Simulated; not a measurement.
# Fe2Si2Au6, PBE: a self-consistent calculation at fixed positions

Program: an electronic-structure code (development build), plane waves with its own PAW datasets. The cell is a known structure type with other elements put in, at an estimated volume. It was generated, and needn't be a real material.

## Input

Lengths are in Å, energies in eV and positions fractional. Keys for the starting density, mixing and convergence are left out.

```yaml
crystal:
  lattice:
    - [0.0, 6.627208, 0.0]
    - [6.098531, -3.313604, 0.0]
    - [0.0, 0.0, -3.018416]
  atoms:
    - { symbol: Fe, position: [0.5, 0.5, 0.0] }
    - { symbol: Fe, position: [0.0, 0.5, 0.0] }
    - { symbol: Si, position: [0.0, 0.0, 0.0] }
    - { symbol: Si, position: [0.5, 0.0, 0.5] }
    - { symbol: Au, position: [0.702, 0.0, 0.0] }
    - { symbol: Au, position: [0.298, 0.0, 0.0] }
    - { symbol: Au, position: [0.336, 0.672, 0.5] }
    - { symbol: Au, position: [0.664, 0.328, 0.5] }
    - { symbol: Au, position: [0.115, 0.23, 0.5] }
    - { symbol: Au, position: [0.885, 0.77, 0.5] }
kpoints:
  mp_grid: { grid: [3, 3, 6], shift: [0.0, 0.5, 0.0] }
magnetization:
  spin_polarized: false
scf:
  occupations: { method: gaussian, width: 0.1911 }
  lower_state_search: "off"
hamiltonian:
  pseudopotentials: { kind: paw }
  xc: pbe
basis:
  ecutwfc: 420
```

## Result

- Free energy: -89100.7575 eV per cell, -8910.0758 eV per atom (its zero depends on the PAW datasets)
- Energy extrapolated to zero smearing: -89100.6554 eV per cell
- Valence electrons: 154
- k-points at the start of the run: 16
- Spin: not polarised

Electrons near each atom are the smooth valence density's integral over a sphere (radii in Å: Fe 1.40, Si 1.40, Au 1.40). The spheres may overlap, only waves up to 11 Å⁻¹ are summed, and the values aren't ionic charges.

| Atom | Electrons |
|---|---|
| Fe 1 | 16.01 |
| Fe 2 | 16.01 |
| Si 3 | 8.42 |
| Si 4 | 8.84 |
| Au 5 | 19.21 |
| Au 6 | 19.21 |
| Au 7 | 18.65 |
| Au 8 | 18.65 |
| Au 9 | 18.70 |
| Au 10 | 18.70 |

Long-wave Fourier components of the smooth valence density, as its integral over the cell times exp(-iG·r), in electrons:

| h k l | d, Å | Re | Im |
|---|---|---|---|
| 0 1 0 | 6.098 | -1.57 | 0.00 |
| 1 0 0 | 5.823 | -2.04 | 0.00 |
| 1 -1 0 | 5.823 | -2.04 | 0.00 |
| 1 1 0 | 3.466 | 3.78 | 0.00 |
| 1 -2 0 | 3.466 | 3.78 | 0.00 |
| 2 -1 0 | 3.314 | 8.47 | 0.00 |
| 0 2 0 | 3.049 | 13.1 | 0.00 |
| 0 0 1 | 3.018 | -0.45 | 0.00 |
| 2 0 0 | 2.912 | -1.58 | 0.00 |
| 2 -2 0 | 2.912 | -1.58 | 0.00 |
| 0 1 1 | 2.705 | 6.78 | 0.00 |
| 0 1 -1 | 2.705 | 6.78 | 0.00 |
| 1 0 1 | 2.680 | -9.44 | 0.00 |
| 1 0 -1 | 2.680 | -9.44 | 0.00 |

This state isn't known to be the ground state.
